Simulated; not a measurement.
# Se4SnCdCu2, PBE +U: a self-consistent calculation at fixed positions

Program: an electronic-structure code (development build), plane waves with its own PAW datasets. The cell is strained, with displaced atoms. It was generated, and needn't be a real material.

## Input

Lengths are in Å, energies in eV and positions fractional. Keys for the starting density, mixing and convergence are left out.

```yaml
crystal:
  lattice:
    - [-0.118974, 5.918318, -0.052427]
    - [5.85882, -0.118974, 0.073553]
    - [2.798031, 2.950915, -5.808149]
  atoms:
    - { symbol: Se, position: [0.401232, 0.392709, 0.721389] }
    - { symbol: Se, position: [0.606693, 0.120704, 0.271662] }
    - { symbol: Se, position: [0.873898, 0.873811, 0.719586] }
    - { symbol: Se, position: [0.115567, 0.607079, 0.268363] }
    - { symbol: Sn, position: [0.509007, 0.504823, 0.997877] }
    - { symbol: Cd, position: [0.003221, 0.999204, 0.004012] }
    - { symbol: Cu, position: [0.754878, 0.265162, 0.485627] }
    - { symbol: Cu, position: [0.255947, 0.756877, 0.490302] }
kpoints:
  mp_grid: { grid: [4, 4, 3], shift: [0.5, 0.0, 0.0] }
magnetization:
  spin_polarized: false
scf:
  occupations: { method: fermi_dirac }
  lower_state_search: "off"
hamiltonian:
  pseudopotentials: { kind: paw }
  xc: pbe
  hubbard:
    projectors: all-electron-ortho-atomic
    sites: [{ species: Cu, l: d, u_eff: 2.37 }]
basis:
  ecutwfc: 420
```

## Result

- Free energy: -49407.7153 eV per cell, -6175.9644 eV per atom (its zero depends on the PAW datasets)
- Energy extrapolated to zero smearing: -49407.7123 eV per cell
- Valence electrons: 136
- k-points at the start of the run: 24
- Spin: not polarised

Electrons near each atom are the smooth valence density's integral over a sphere (radii in Å: Se 1.40, Sn 1.40, Cd 1.40, Cu 1.40). The spheres may overlap, only waves up to 11 Å⁻¹ are summed, and the values aren't ionic charges.

| Atom | Electrons |
|---|---|
| Se 1 | 15.09 |
| Se 2 | 15.10 |
| Se 3 | 15.11 |
| Se 4 | 15.11 |
| Sn 5 | 12.30 |
| Cd 6 | 18.70 |
| Cu 7 | 18.61 |
| Cu 8 | 18.53 |

Eigenvalues of the Hubbard occupation matrices (for one spin):

- Cu 7 3d: 0.98 0.98 0.99 0.99 0.99
- Cu 8 3d: 0.98 0.99 0.99 0.99 0.99

Long-wave Fourier components of the smooth valence density, as its integral over the cell times exp(-iG·r), in electrons:

| h k l | d, Å | Re | Im |
|---|---|---|---|
| 0 0 1 | 5.817 | -14.5 | -3.17 |
| 1 0 1 | 5.308 | 4.65 | -1.90 |
| 0 1 0 | 5.281 | 3.19 | 0.82 |
| 1 0 0 | 5.236 | 3.82 | 1.50 |
| 0 1 1 | 5.179 | 4.28 | -0.50 |
| 1 -1 0 | 4.246 | -6.68 | -2.98 |
| 1 1 1 | 4.080 | -6.60 | -1.05 |
| 1 -1 1 | 3.479 | 53.3 | 49.6 |
| 1 -1 -1 | 3.382 | 52.3 | -47.5 |
| 1 1 0 | 3.348 | 52.9 | 41.6 |
| 1 1 2 | 3.332 | 56.7 | -45.3 |
| 0 1 -1 | 3.270 | 8.49 | 0.84 |
| 1 0 2 | 3.268 | 6.65 | -1.82 |
| 1 0 -1 | 3.218 | 7.56 | 1.14 |

This state isn't known to be the ground state.
